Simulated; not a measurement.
# SmO6H3C3, a composed functional: a self-consistent calculation at fixed positions

Program: an electronic-structure code (development build), plane waves with its own PAW datasets. The cell is a crystal's, with a point defect. It was generated, and needn't be a real material.

## Input

Lengths are in Å, energies in eV and positions fractional. Keys for the starting density, mixing and convergence are left out.

```yaml
crystal:
  lattice:
    - [5.110075, 3.149336, 1.245872]
    - [-5.164079, 3.13774, 1.484585]
    - [-0.037044, -6.278907, 1.346658]
  atoms:
    - { symbol: Sm, position: [0.858084, 0.867287, 0.867891] }
    - { symbol: O, position: [0.959076, 0.564504, 0.975875] }
    - { symbol: O, position: [0.943966, 0.950255, 0.532291] }
    - { symbol: O, position: [0.561643, 0.955386, 0.946458] }
    - { symbol: H, position: [0.21953, 0.485058, 0.221956] }
    - { symbol: O, position: [0.294321, 0.282785, 0.536247] }
    - { symbol: O, position: [0.521976, 0.263541, 0.258503] }
    - { symbol: C, position: [0.232515, 0.696506, 0.220232] }
    - { symbol: C, position: [0.245593, 0.232723, 0.687166] }
    - { symbol: C, position: [0.694532, 0.244238, 0.233733] }
    - { symbol: H, position: [0.466603, 0.974925, 0.464732] }
    - { symbol: O, position: [0.471362, 0.458759, 0.98593] }
    - { symbol: H, position: [0.007219, 0.481575, 0.485727] }
kpoints:
  mp_grid: { grid: [5, 5, 5], shift: [0.5, 0.0, 0.0] }
magnetization:
  spin_polarized: false
scf:
  occupations: { method: fermi_dirac, width: 0.0369 }
  lower_state_search: "off"
hamiltonian:
  pseudopotentials: { kind: paw }
  xc: { exchange: { rpw86: 0.4, slater: 0.6 }, correlation: pbe }
total_charge: 1
basis:
  ecutwfc: 420
```

## Result

- Free energy: -12232.7926 eV per cell, -940.9840 eV per atom (its zero depends on the PAW datasets)
- Energy extrapolated to zero smearing: -12232.6597 eV per cell
- Valence electrons: 66
- k-points at the start of the run: 63
- Spin: not polarised

Electrons near each atom are the smooth valence density's integral over a sphere (radii in Å: Sm 1.40, O 0.95, H 0.66, C 1.06). The spheres may overlap, only waves up to 11 Å⁻¹ are summed, and the values aren't ionic charges.

| Atom | Electrons |
|---|---|
| Sm 1 | 13.42 |
| O 2 | 6.03 |
| O 3 | 5.72 |
| O 4 | 5.75 |
| H 5 | 0.70 |
| O 6 | 5.93 |
| O 7 | 6.02 |
| C 8 | 5.14 |
| C 9 | 6.70 |
| C 10 | 5.42 |
| H 11 | 0.87 |
| O 12 | 6.10 |
| H 13 | 0.78 |

Long-wave Fourier components of the smooth valence density, as its integral over the cell times exp(-iG·r), in electrons:

| h k l | d, Å | Re | Im |
|---|---|---|---|
| 1 0 -1 | 5.364 | 1.44 | 1.88 |
| 0 1 -1 | 5.353 | 5.53 | 3.76 |
| 1 -1 0 | 5.133 | 15.1 | -4.84 |
| 0 1 0 | 3.772 | 4.43 | -1.23 |
| 0 0 1 | 3.734 | 9.81 | 3.76 |
| 1 0 0 | 3.661 | -0.28 | 4.21 |
| 1 1 -2 | 3.141 | -1.07 | 4.34 |
| 1 1 -1 | 3.088 | -1.43 | 14.1 |
| 1 -1 -1 | 3.083 | -0.57 | -13.2 |
| 2 -1 -1 | 3.008 | -7.98 | -0.99 |
| 1 -2 1 | 3.002 | -4.77 | -0.57 |
| 1 -1 1 | 2.960 | -9.59 | 13.6 |
| 1 0 -2 | 2.688 | 13.3 | -1.37 |
| 0 2 -1 | 2.685 | 16.0 | -4.12 |

This state isn't known to be the ground state.
